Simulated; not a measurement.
# BSbCaMg2As2, PBE: a self-consistent calculation at fixed positions

Program: an electronic-structure code (development build), plane waves with its own PAW datasets. The cell is a stack of two films. It was generated, and needn't be a real material.

## Input

Lengths are in Å, energies in eV and positions fractional. Keys for the starting density, mixing and convergence are left out.

```yaml
crystal:
  lattice:
    - [3.932162, -0.094833, 0.006263]
    - [1.883953, 3.337878, 0.076884]
    - [0.018042, 0.24534, 11.523931]
  atoms:
    - { symbol: B, position: [0.842716, 0.955678, 0.082361] }
    - { symbol: Sb, position: [0.121274, 0.342637, 0.135376] }
    - { symbol: Ca, position: [0.91002, 0.029897, 0.872418] }
    - { symbol: Mg, position: [0.277653, 0.379448, 0.600265] }
    - { symbol: Mg, position: [0.606998, 0.737102, 0.39034] }
    - { symbol: As, position: [0.249329, 0.398999, 0.311765] }
    - { symbol: As, position: [0.567005, 0.71251, 0.679189] }
kpoints:
  mp_grid: { grid: [5, 5, 2], shift: [0.0, 0.5, 0.5] }
magnetization:
  spin_polarized: false
scf:
  occupations: { method: fermi_dirac }
  lower_state_search: "off"
hamiltonian:
  pseudopotentials: { kind: paw }
  xc: pbe
basis:
  ecutwfc: 420
```

## Result

- Free energy: -22014.4574 eV per cell, -3144.9225 eV per atom (its zero depends on the PAW datasets)
- Energy extrapolated to zero smearing: -22014.4388 eV per cell
- Valence electrons: 78
- k-points at the start of the run: 25
- Spin: not polarised

Electrons near each atom are the smooth valence density's integral over a sphere (radii in Å: B 1.15, Sb 1.40, Ca 1.40, Mg 1.40, As 1.40). The spheres may overlap, only waves up to 11 Å⁻¹ are summed, and the values aren't ionic charges.

| Atom | Electrons |
|---|---|
| B 1 | 2.72 |
| Sb 2 | 13.54 |
| Ca 3 | 8.45 |
| Mg 4 | 9.26 |
| Mg 5 | 9.22 |
| As 6 | 14.74 |
| As 7 | 14.30 |

Long-wave Fourier components of the smooth valence density, as its integral over the cell times exp(-iG·r), in electrons:

| h k l | d, Å | Re | Im |
|---|---|---|---|
| 0 0 1 | 11.516 | -8.53 | -6.17 |
| 0 0 2 | 5.758 | -14.3 | -7.40 |
| 0 0 3 | 3.839 | 15.1 | -1.01 |
| 1 0 0 | 3.471 | -3.86 | -11.2 |
| 0 1 0 | 3.380 | -14.8 | -2.31 |
| 1 0 -1 | 3.340 | 32.2 | 11.8 |
| 1 1 0 | 3.327 | -19.8 | -0.20 |
| 1 0 1 | 3.307 | 5.23 | -4.27 |
| 0 1 1 | 3.282 | -1.38 | 1.11 |
| 1 1 1 | 3.218 | 15.3 | 17.5 |
| 0 1 -1 | 3.206 | 23.4 | -19.3 |
| 1 1 -1 | 3.175 | 0.50 | -12.3 |
| 1 0 -2 | 2.996 | 12.5 | 4.02 |
| 0 1 2 | 2.971 | 1.16 | 8.75 |

This state isn't known to be the ground state.
